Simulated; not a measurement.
# F6TiRb2K, a composed functional +U: a self-consistent calculation at fixed positions

Program: an electronic-structure code (development build), plane waves with its own PAW datasets. The cell is a slab in vacuum. It was generated, and needn't be a real material.

## Input

Lengths are in Å, energies in eV and positions fractional. Keys for the starting density, mixing and convergence are left out.

```yaml
crystal:
  lattice:
    - [6.209458, 0.0, 0.0]
    - [2.9805, 5.413633, 0.0]
    - [0.0, 0.0, 20.8593241]
  atoms:
    - { symbol: F, position: [0.407749, 0.964357, 0.52145046], spin: 0.57 }
    - { symbol: F, position: [0.269048, 0.269861, 0.41647254], spin: 0.57 }
    - { symbol: F, position: [0.829729, 0.279008, 0.41648837], spin: 0.57 }
    - { symbol: F, position: [0.971006, 0.976347, 0.52491097], spin: 0.57 }
    - { symbol: F, position: [0.979636, 0.410065, 0.52043253], spin: 0.57 }
    - { symbol: F, position: [0.267569, 0.828623, 0.41339471], spin: 0.57 }
    - { symbol: Ti, position: [0.119631, 0.116471, 0.46734992], spin: 0.57 }
    - { symbol: Rb, position: [0.451884, 0.454651, 0.52994848], spin: 0.57 }
    - { symbol: Rb, position: [0.787203, 0.795086, 0.40749163], spin: 0.57 }
    - { symbol: K, position: [0.788022, 0.777497, 0.59250837], spin: 0.57 }
kpoints:
  mp_grid: { grid: [4, 4, 1], shift: [0.0, 0.0, 0.0] }
magnetization:
  spin_polarized: true
scf:
  occupations: { method: fermi_dirac, width: 0.0198 }
  lower_state_search: "off"
hamiltonian:
  pseudopotentials: { kind: paw }
  xc: { exchange: r2scan, correlation: pbesol }
  hubbard:
    projectors: all-electron-ortho-atomic
    sites: [{ species: Ti, l: d, u_eff: 1.54 }]
efield:
  axis: 3
  dipole_correction: true
basis:
  ecutwfc: 500
```

## Result

- Free energy: -15503.7512 eV per cell, -1550.3751 eV per atom (its zero depends on the PAW datasets)
- Valence electrons: 81
- Spin: collinear
- Total spin moment of the cell: about 0.3 μB

Electrons near each atom are the smooth valence density's integral over a sphere (radii in Å: F 0.96, Ti 1.40, Rb 1.40, K 1.40). The spheres may overlap, only waves up to 11 Å⁻¹ are summed, and the values aren't ionic charges. The spin moments are the program's own, from other spheres that don't overlap.

| Atom | Electrons | Spin moment, μB |
|---|---|---|
| F 1 | 6.78 | 0.00 |
| F 2 | 6.75 | 0.00 |
| F 3 | 6.76 | -0.01 |
| F 4 | 6.78 | 0.00 |
| F 5 | 6.79 | 0.00 |
| F 6 | 6.76 | 0.00 |
| Ti 7 | 11.84 | 0.47 |
| Rb 8 | 7.45 | 0.00 |
| Rb 9 | 7.45 | 0.00 |
| K 10 | 7.86 | 0.00 |

Eigenvalues of the Hubbard occupation matrices (spin up; spin down):

- Ti 7 3d: 0.12 0.12 0.20 0.21 0.68; 0.10 0.11 0.11 0.20 0.20

Long-wave Fourier components of the smooth valence density, as the integral over the cell of the density times exp(-iG·r), in electrons:

| h k l | d, Å | Re | Im |
|---|---|---|---|
| 0 0 1 | 20.859 | -73.7 | -8.53 |
| 0 0 2 | 10.430 | 54.7 | 14.0 |
| 0 0 3 | 6.953 | -30.5 | -14.1 |
| 1 0 0 | 5.440 | 13.2 | -4.25 |
| 0 1 0 | 5.414 | 12.4 | -3.38 |
| 1 1 0 | 5.333 | -5.11 | -13.0 |
| 1 0 1 | 5.263 | -17.1 | 2.96 |
| 1 0 -1 | 5.263 | -7.41 | 7.34 |
| 0 1 1 | 5.240 | -16.3 | 2.07 |
| 0 1 -1 | 5.240 | -6.81 | 6.82 |
| 0 0 4 | 5.215 | 8.39 | 8.50 |
| 1 1 1 | 5.167 | -0.91 | 10.9 |
| 1 1 -1 | 5.167 | 8.56 | 14.9 |
| 1 0 2 | 4.823 | 18.1 | -3.37 |

This state isn't known to be the ground state.
